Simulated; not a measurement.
# Au3RbSe2, PBE: a self-consistent calculation at fixed positions

Program: an electronic-structure code (development build), plane waves with its own PAW datasets. The cell is disordered. It was generated, and needn't be a real material.

## Input

Lengths are in Å, energies in eV and positions fractional. Keys for the starting density, mixing and convergence are left out.

```yaml
crystal:
  lattice:
    - [6.156481, -0.514793, 0.428099]
    - [-0.320011, 6.485321, 0.868494]
    - [-0.355608, 0.077036, 4.534429]
  atoms:
    - { symbol: Au, position: [0.485632, 0.720833, 0.338561] }
    - { symbol: Au, position: [0.683498, 0.139462, 0.444279] }
    - { symbol: Au, position: [0.221959, 0.344171, 0.189046] }
    - { symbol: Rb, position: [0.1382, 0.929938, 0.785737] }
    - { symbol: Se, position: [0.638787, 0.469518, 0.904992] }
    - { symbol: Se, position: [0.902617, 0.579845, 0.363653] }
kpoints:
  mp_grid: { grid: [3, 3, 4], shift: [0.0, 0.5, 0.0] }
magnetization:
  spin_polarized: false
scf:
  occupations: { method: fermi_dirac }
  lower_state_search: "off"
hamiltonian:
  pseudopotentials: { kind: paw }
  xc: pbe
basis:
  ecutwfc: 420
```

## Result

- Free energy: -53652.0323 eV per cell, -8942.0054 eV per atom (its zero depends on the PAW datasets)
- Energy extrapolated to zero smearing: -53651.9850 eV per cell
- Valence electrons: 98
- k-points at the start of the run: 19
- Spin: not polarised

Electrons near each atom are the smooth valence density's integral over a sphere (radii in Å: Au 1.40, Rb 1.40, Se 1.40). The spheres may overlap, only waves up to 11 Å⁻¹ are summed, and the values aren't ionic charges.

| Atom | Electrons |
|---|---|
| Au 1 | 17.64 |
| Au 2 | 17.60 |
| Au 3 | 17.62 |
| Rb 4 | 7.45 |
| Se 5 | 14.65 |
| Se 6 | 14.74 |

Long-wave Fourier components of the smooth valence density, as the integral over the cell of the density times exp(-iG·r), in electrons:

| h k l | d, Å | Re | Im |
|---|---|---|---|
| 0 1 0 | 6.426 | -22.0 | -3.11 |
| 1 0 0 | 6.146 | -13.5 | 11.1 |
| 1 -1 0 | 4.739 | -0.20 | 0.68 |
| 0 0 1 | 4.495 | -13.0 | -28.7 |
| 1 1 0 | 4.194 | -0.60 | -6.85 |
| 0 1 1 | 3.980 | -11.3 | 5.76 |
| 1 0 1 | 3.643 | -4.29 | -11.2 |
| 1 0 -1 | 3.614 | 6.32 | -16.2 |
| 1 -1 -1 | 3.449 | 0.00 | -12.4 |
| 0 1 -1 | 3.445 | -12.1 | -17.9 |
| 1 1 1 | 3.242 | 7.67 | 15.6 |
| 0 2 0 | 3.213 | 0.79 | -6.96 |
| 1 -1 1 | 3.102 | 42.5 | -5.95 |
| 2 0 0 | 3.073 | -6.36 | -15.5 |

This state isn't known to be the ground state.
